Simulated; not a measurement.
# Ti2I4, PBE with spin-orbit coupling: a self-consistent calculation at fixed positions

Program: an electronic-structure code (development build), plane waves with its own PAW datasets. The cell is a known structure type with other elements put in, at an estimated volume. It was generated, and needn't be a real material.

## Input

Lengths are in Å, energies in eV and positions fractional. Keys for the starting density, mixing and convergence are left out.

```yaml
crystal:
  lattice:
    - [4.09275332, 0.0, 0.0]
    - [-4.09275431, 7.08885821, 0.0]
    - [0.0, 0.0, 6.7613149]
  atoms:
    - { symbol: Ti, position: [0.0, 0.0, 0.0], spin: 1, spin_axis: [1.0, 0.0, 0.0] }
    - { symbol: Ti, position: [0.0, 0.5, 0.0], spin: 1, spin_axis: [1.0, 0.0, 0.0] }
    - { symbol: I, position: [0.3333, 0.33335, 0.75763] }
    - { symbol: I, position: [0.3333, 0.83335, 0.75763] }
    - { symbol: I, position: [0.6667, 0.16665, 0.24237] }
    - { symbol: I, position: [0.6667, 0.66665, 0.24237] }
kpoints:
  mp_grid: { grid: [5, 3, 3], shift: [0.5, 0.0, 0.0] }
magnetization:
  noncollinear: true
  spin_orbit: true
scf:
  occupations: { method: methfessel_paxton, width: 0.0364 }
hamiltonian:
  pseudopotentials: { kind: paw_fr }
  xc: pbe
total_charge: 1
basis:
  ecutwfc: 420
```

## Result

- Free energy: -35075.6230 eV per cell, -5845.9372 eV per atom (its zero depends on the PAW datasets)
- Energy extrapolated to zero smearing: -35075.6231 eV per cell
- Valence electrons: 91
- k-points at the start of the run: 23
- Spin: spinor wavefunctions
- Total spin moment of the cell: about (0.3, -2.9, 0.6) μB

Electrons near each atom are the smooth valence density's integral over a sphere (radii in Å: Ti 1.40, I 1.40). The spheres may overlap, only waves up to 11 Å⁻¹ are summed, and the values aren't ionic charges. The spin moments are the program's own, under a smooth weight round each atom that overlaps its neighbours', so an atom can show some of a neighbour's spin and they needn't add up to the total.

| Atom | Electrons | Spin moment (x, y, z), μB |
|---|---|---|
| Ti 1 | 10.59 | 0.11, -1.09, 0.21 |
| Ti 2 | 10.59 | 0.11, -1.09, 0.21 |
| I 3 | 15.08 | 0.00, 0.01, 0.00 |
| I 4 | 15.08 | 0.00, 0.01, 0.00 |
| I 5 | 15.08 | 0.00, 0.01, 0.00 |
| I 6 | 15.08 | 0.00, 0.01, 0.00 |

Long-wave Fourier components of the smooth valence density, as its integral over the cell times exp(-iG·r), in electrons:

| h k l | d, Å | Re | Im |
|---|---|---|---|
| 0 0 1 | 6.761 | 24.0 | 0.00 |
| 0 2 0 | 3.544 | -6.68 | 0.00 |
| 1 -2 0 | 3.544 | -6.72 | 0.00 |
| 1 0 0 | 3.544 | -6.70 | 0.00 |
| 0 0 2 | 3.381 | -28.4 | 0.00 |
| 0 2 1 | 3.139 | -22.4 | 0.00 |
| 0 2 -1 | 3.139 | 50.2 | 0.00 |
| 1 -2 1 | 3.139 | -22.4 | 0.00 |
| 1 -2 -1 | 3.139 | 50.2 | 0.00 |
| 1 0 1 | 3.139 | 50.2 | 0.00 |
| 1 0 -1 | 3.139 | -22.4 | 0.00 |
| 0 2 2 | 2.446 | 25.8 | 0.00 |
| 0 2 -2 | 2.446 | 31.4 | 0.00 |
| 1 -2 2 | 2.446 | 25.8 | 0.00 |

This state isn't known to be the ground state.
